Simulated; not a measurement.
# CoLiK2F6, r2SCAN +U: a self-consistent calculation at fixed positions

Program: an electronic-structure code (development build), plane waves with its own PAW datasets. The cell is a known structure type with other elements put in, at an estimated volume. It was generated, and needn't be a real material.

## Input

Lengths are in Å, energies in eV and positions fractional. Keys for the starting density, mixing and convergence are left out.

```yaml
crystal:
  lattice:
    - [0.0, 3.93342386, 3.93342386]
    - [3.93342386, 0.0, 3.93342386]
    - [3.93342386, 3.93342386, 0.0]
  atoms:
    - { symbol: Co, position: [0.0, 0.0, 0.0], spin: 4.0 }
    - { symbol: Li, position: [0.5, 0.5, 0.5] }
    - { symbol: K, position: [0.25, 0.25, 0.25] }
    - { symbol: K, position: [0.75, 0.75, 0.75] }
    - { symbol: F, position: [0.760587223, 0.239412777, 0.239412777] }
    - { symbol: F, position: [0.239412777, 0.760587223, 0.760587223] }
    - { symbol: F, position: [0.239412777, 0.760587223, 0.239412777] }
    - { symbol: F, position: [0.760587223, 0.239412777, 0.760587223] }
    - { symbol: F, position: [0.239412777, 0.239412777, 0.760587223] }
    - { symbol: F, position: [0.760587223, 0.760587223, 0.239412777] }
kpoints:
  mp_grid: { grid: [4, 4, 4], shift: [0.0, 0.0, 0.0] }
magnetization:
  spin_polarized: true
scf:
  occupations: { method: fermi_dirac }
hamiltonian:
  pseudopotentials: { kind: paw }
  xc: r2scan
  hubbard:
    projectors: all-electron-ortho-atomic
    sites: [{ species: Co, l: d, u_eff: 6.6 }]
basis:
  ecutwfc: 500
```

## Result

- Free energy: -13288.8612 eV per cell, -1328.8861 eV per atom (its zero depends on the PAW datasets)
- Energy extrapolated to zero smearing: -13288.8612 eV per cell
- Valence electrons: 80
- k-points at the start of the run: 36 (the crystal's symmetry wasn't imposed)
- Spin: collinear
- Total spin moment of the cell: about 4.0 μB

Electrons near each atom are the smooth valence density's integral over a sphere (radii in Å: Co 1.39, Li 1.40, K 1.40, F 0.96). The spheres may overlap, only waves up to 11 Å⁻¹ are summed, and the values aren't ionic charges. The spin moments are the program's own, from other spheres that don't overlap.

| Atom | Electrons | Spin moment, μB |
|---|---|---|
| Co 1 | 17.41 | 3.23 |
| Li 2 | 3.26 | 0.01 |
| K 3 | 7.86 | 0.00 |
| K 4 | 7.86 | 0.00 |
| F 5 | 6.78 | 0.07 |
| F 6 | 6.78 | 0.07 |
| F 7 | 6.77 | 0.09 |
| F 8 | 6.77 | 0.09 |
| F 9 | 6.77 | 0.09 |
| F 10 | 6.77 | 0.09 |

Eigenvalues of the Hubbard occupation matrices (spin up; spin down):

- Co 1 3d: 0.99 0.99 1.00 1.00 1.00; 0.07 0.08 0.21 0.25 1.00

Long-wave Fourier components of the smooth valence density, as its integral over the cell times exp(-iG·r), in electrons:

| h k l | d, Å | Re | Im |
|---|---|---|---|
| 0 0 1 | 4.542 | 14.5 | 0.00 |
| 0 1 0 | 4.542 | 14.5 | 0.00 |
| 1 0 0 | 4.542 | 14.5 | 0.00 |
| 1 1 1 | 4.542 | 14.5 | 0.00 |
| 0 1 1 | 3.933 | 15.6 | 0.00 |
| 1 0 1 | 3.933 | 15.7 | 0.00 |
| 1 1 0 | 3.933 | 15.7 | 0.00 |
| 0 1 -1 | 2.781 | 12.4 | 0.00 |
| 1 0 -1 | 2.781 | 12.4 | 0.00 |
| 1 1 2 | 2.781 | 12.4 | 0.00 |
| 1 2 1 | 2.781 | 12.4 | 0.00 |
| 1 -1 0 | 2.781 | 12.4 | 0.00 |
| 2 1 1 | 2.781 | 12.5 | 0.00 |
| 0 1 2 | 2.372 | 8.37 | 0.00 |

This state isn't known to be the ground state.
